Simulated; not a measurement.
# H8Se4, a composed functional: a self-consistent calculation at fixed positions

Program: an electronic-structure code (development build), plane waves with its own PAW datasets. The cell is a crystal's, with a point defect. It was generated, and needn't be a real material. It carries a charge of +2 e.

## Input

Lengths are in Å, energies in eV and positions fractional. Keys for the starting density, mixing and convergence are left out.

```yaml
crystal:
  lattice:
    - [-3.009325, 5.984514, 2.97964]
    - [3.011639, -3.01673, 6.010541]
    - [3.004761, 2.99395, -0.007951]
  atoms:
    - { symbol: H, position: [0.109624, 0.163837, 0.437713] }
    - { symbol: H, position: [0.160407, 0.700397, 0.922682] }
    - { symbol: H, position: [0.60669, 0.940256, 0.184381] }
    - { symbol: H, position: [0.63745, 0.405895, 0.669486] }
    - { symbol: H, position: [0.371149, 0.563761, 0.292263] }
    - { symbol: H, position: [0.38723, 0.04923, 0.78959] }
    - { symbol: Se, position: [0.871566, 0.351416, 0.057545] }
    - { symbol: H, position: [0.833162, 0.791807, 0.572106] }
    - { symbol: Se, position: [0.012445, 0.987553, 0.052886] }
    - { symbol: Se, position: [0.013352, 0.504702, 0.464323] }
    - { symbol: H, position: [0.458909, 0.757736, 0.714438] }
    - { symbol: Se, position: [0.495817, 0.237052, 0.217725] }
kpoints:
  mp_grid: { grid: [3, 3, 5], shift: [0.5, 0.0, 0.0] }
magnetization:
  spin_polarized: false
scf:
  occupations: { method: methfessel_paxton, width: 0.2779 }
  lower_state_search: "off"
hamiltonian:
  pseudopotentials: { kind: paw }
  xc: { exchange: { pbe: 0.11, rpw86: 0.89 }, correlation: pbe }
total_charge: 2
basis:
  ecutwfc: 420
```

## Result

- Free energy: -22110.3553 eV per cell, -1842.5296 eV per atom (its zero depends on the PAW datasets)
- Energy extrapolated to zero smearing: -22110.3581 eV per cell
- Valence electrons: 70
- k-points at the start of the run: 23
- Spin: not polarised

Electrons near each atom are the smooth valence density's integral over a sphere (radii in Å: H 0.66, Se 1.40). The spheres may overlap, only waves up to 11 Å⁻¹ are summed, and the values aren't ionic charges.

| Atom | Electrons |
|---|---|
| H 1 | 0.42 |
| H 2 | 0.41 |
| H 3 | 0.37 |
| H 4 | 0.41 |
| H 5 | 0.38 |
| H 6 | 0.38 |
| Se 7 | 14.65 |
| H 8 | 0.38 |
| Se 9 | 14.28 |
| Se 10 | 14.58 |
| H 11 | 0.37 |
| Se 12 | 14.36 |

Long-wave Fourier components of the smooth valence density, as the integral over the cell of the density times exp(-iG·r), in electrons:

| h k l | d, Å | Re | Im |
|---|---|---|---|
| 0 1 0 | 7.252 | -6.95 | -23.0 |
| 1 0 0 | 6.917 | 22.7 | 6.97 |
| 1 -1 0 | 5.518 | -14.6 | -12.9 |
| 1 1 0 | 4.613 | 0.96 | 1.28 |
| 0 0 1 | 4.061 | 12.9 | -22.5 |
| 1 0 1 | 4.050 | 7.07 | 9.58 |
| 0 2 0 | 3.626 | 8.09 | 10.2 |
| 0 1 1 | 3.622 | 1.54 | -9.96 |
| 1 -1 1 | 3.619 | -0.14 | -0.48 |
| 1 -2 0 | 3.475 | 40.9 | -13.9 |
| 0 1 -1 | 3.470 | 30.8 | -10.4 |
| 2 0 0 | 3.458 | 34.2 | 8.16 |
| 1 1 1 | 3.457 | 32.0 | -9.47 |
| 2 -1 0 | 3.362 | -7.37 | 3.21 |

This state isn't known to be the ground state.
